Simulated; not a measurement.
# Cs2S2Cu2Se6, PBE: a self-consistent calculation at fixed positions

Program: an electronic-structure code (development build), plane waves with its own PAW datasets. The cell is a known structure type with other elements put in, then strained and with its atoms displaced. It was generated, and needn't be a real material.

## Input

Lengths are in Å, energies in eV and positions fractional. Keys for the starting density, mixing and convergence are left out.

```yaml
crystal:
  lattice:
    - [4.099455, 0.016354, -0.006572]
    - [2.019298, -7.582353, -0.008648]
    - [0.017282, -0.007579, -10.837366]
  atoms:
    - { symbol: Cs, position: [0.751518, 0.518918, 0.742622] }
    - { symbol: Cs, position: [0.288865, 0.473746, 0.253154] }
    - { symbol: S, position: [0.005184, 0.995292, 0.99257] }
    - { symbol: S, position: [0.004431, 0.993389, 0.497628] }
    - { symbol: Cu, position: [0.464, 0.080984, 0.752725] }
    - { symbol: Cu, position: [0.555125, 0.909735, 0.252105] }
    - { symbol: Se, position: [0.395341, 0.236693, 0.942489] }
    - { symbol: Se, position: [0.603376, 0.765827, 0.439263] }
    - { symbol: Se, position: [0.62079, 0.754044, 0.054903] }
    - { symbol: Se, position: [0.369242, 0.229435, 0.557628] }
    - { symbol: Se, position: [0.073985, 0.882117, 0.751635] }
    - { symbol: Se, position: [0.952084, 0.113595, 0.259356] }
kpoints:
  mp_grid: { grid: [5, 3, 2], shift: [0.5, 0.5, 0.0] }
magnetization:
  spin_polarized: false
scf:
  occupations: { method: fermi_dirac }
  lower_state_search: "off"
hamiltonian:
  pseudopotentials: { kind: paw }
  xc: pbe
basis:
  ecutwfc: 420
```

## Result

- Free energy: -59211.6322 eV per cell, -4934.3027 eV per atom (its zero depends on the PAW datasets)
- Energy extrapolated to zero smearing: -59211.5126 eV per cell
- Valence electrons: 164
- k-points at the start of the run: 16
- Spin: not polarised

Electrons near each atom are the smooth valence density's integral over a sphere (radii in Å: Cs 1.40, S 1.32, Cu 1.40, Se 1.40). The spheres may overlap, only waves up to 11 Å⁻¹ are summed, and the values aren't ionic charges.

| Atom | Electrons |
|---|---|
| Cs 1 | 6.69 |
| Cs 2 | 6.69 |
| S 3 | 4.83 |
| S 4 | 4.86 |
| Cu 5 | 18.52 |
| Cu 6 | 18.53 |
| Se 7 | 14.82 |
| Se 8 | 14.88 |
| Se 9 | 14.79 |
| Se 10 | 14.83 |
| Se 11 | 14.86 |
| Se 12 | 14.85 |

Long-wave Fourier components of the smooth valence density, as its integral over the cell times exp(-iG·r), in electrons:

| h k l | d, Å | Re | Im |
|---|---|---|---|
| 0 0 1 | 10.837 | -1.00 | 0.15 |
| 0 1 0 | 7.590 | 54.4 | 1.33 |
| 0 1 1 | 6.221 | 15.8 | 1.34 |
| 0 1 -1 | 6.213 | -19.0 | -0.31 |
| 0 0 2 | 5.419 | -23.9 | 3.95 |
| 0 1 2 | 4.413 | -26.4 | 2.61 |
| 0 1 -2 | 4.407 | -27.0 | -3.89 |
| 1 0 0 | 3.966 | -39.3 | -0.77 |
| 1 1 0 | 3.950 | -36.8 | -2.12 |
| 0 2 0 | 3.795 | -15.7 | -0.33 |
| 1 0 1 | 3.727 | 19.9 | 2.07 |
| 1 0 -1 | 3.721 | -22.2 | 1.71 |
| 1 1 1 | 3.715 | -19.0 | 2.06 |
| 1 1 -1 | 3.707 | 20.2 | 2.85 |

This state isn't known to be the ground state.
